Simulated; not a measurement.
# Mn2Sb2S4Br2, r2SCAN: a self-consistent calculation at fixed positions

Program: an electronic-structure code (development build), plane waves with its own PAW datasets. The cell matches entry 1528449 of the Crystallography Open Database, at 1.004 times its volume per atom.

## Input

Lengths are in Å, energies in eV and positions fractional. Keys for the starting density, mixing and convergence are left out.

```yaml
crystal:
  lattice:
    - [0.0, 3.8561, 0.0]
    - [6.343054, -1.92805, 0.0]
    - [0.167506, 0.0, -9.596481]
  atoms:
    - { symbol: Mn, position: [0.0, 0.0, 0.5] }
    - { symbol: Sb, position: [0.291, 0.582, 0.8094] }
    - { symbol: Sb, position: [0.709, 0.418, 0.1906] }
    - { symbol: S, position: [0.924, 0.848, 0.757] }
    - { symbol: S, position: [0.076, 0.152, 0.243] }
    - { symbol: Br, position: [0.366, 0.732, 0.4299] }
    - { symbol: Br, position: [0.634, 0.268, 0.5701] }
    - { symbol: S, position: [0.36, 0.72, 0.04884] }
    - { symbol: S, position: [0.64, 0.28, 0.95116] }
    - { symbol: Mn, position: [0.0, 0.0, 0.0] }
kpoints:
  mp_grid: { grid: [5, 3, 2], shift: [0.0, 0.5, 0.0] }
magnetization:
  spin_polarized: false
scf:
  occupations: { method: fermi_dirac, width: 0.078 }
  lower_state_search: "off"
hamiltonian:
  pseudopotentials: { kind: paw }
  xc: r2scan
basis:
  ecutwfc: 500
```

## Result

- Free energy: -30016.0825 eV per cell, -3001.6083 eV per atom (its zero depends on the PAW datasets)
- Energy extrapolated to zero smearing: -30015.9211 eV per cell
- Valence electrons: 98
- k-points at the start of the run: 16
- Spin: not polarised

Electrons near each atom are the smooth valence density's integral over a sphere (radii in Å: Mn 1.40, Sb 1.40, S 1.32, Br 1.40). The spheres may overlap, only waves up to 11 Å⁻¹ are summed, and the values aren't ionic charges.

| Atom | Electrons |
|---|---|
| Mn 1 | 13.98 |
| Sb 2 | 12.92 |
| Sb 3 | 12.92 |
| S 4 | 5.30 |
| S 5 | 5.30 |
| Br 6 | 6.07 |
| Br 7 | 6.07 |
| S 8 | 5.31 |
| S 9 | 5.31 |
| Mn 10 | 14.05 |

Long-wave Fourier components of the smooth valence density, as its integral over the cell times exp(-iG·r), in electrons:

| h k l | d, Å | Re | Im |
|---|---|---|---|
| 0 0 1 | 9.597 | 9.57 | 0.00 |
| 0 1 0 | 6.342 | 7.36 | 0.00 |
| 0 1 1 | 5.334 | -19.3 | 0.00 |
| 0 1 -1 | 5.249 | 3.36 | 0.00 |
| 0 0 2 | 4.798 | 13.1 | 0.00 |
| 0 1 2 | 3.859 | 21.3 | 0.00 |
| 0 1 -2 | 3.795 | 40.3 | 0.00 |
| 1 0 0 | 3.689 | 14.4 | 0.00 |
| 1 -1 0 | 3.689 | 14.4 | 0.00 |
| 1 0 1 | 3.450 | 9.76 | 0.00 |
| 1 -1 -1 | 3.450 | 9.76 | 0.00 |
| 1 0 -1 | 3.438 | -11.9 | 0.00 |
| 1 -1 1 | 3.438 | -11.9 | 0.00 |
| 0 0 3 | 3.199 | -15.4 | 0.00 |

This state isn't known to be the ground state.
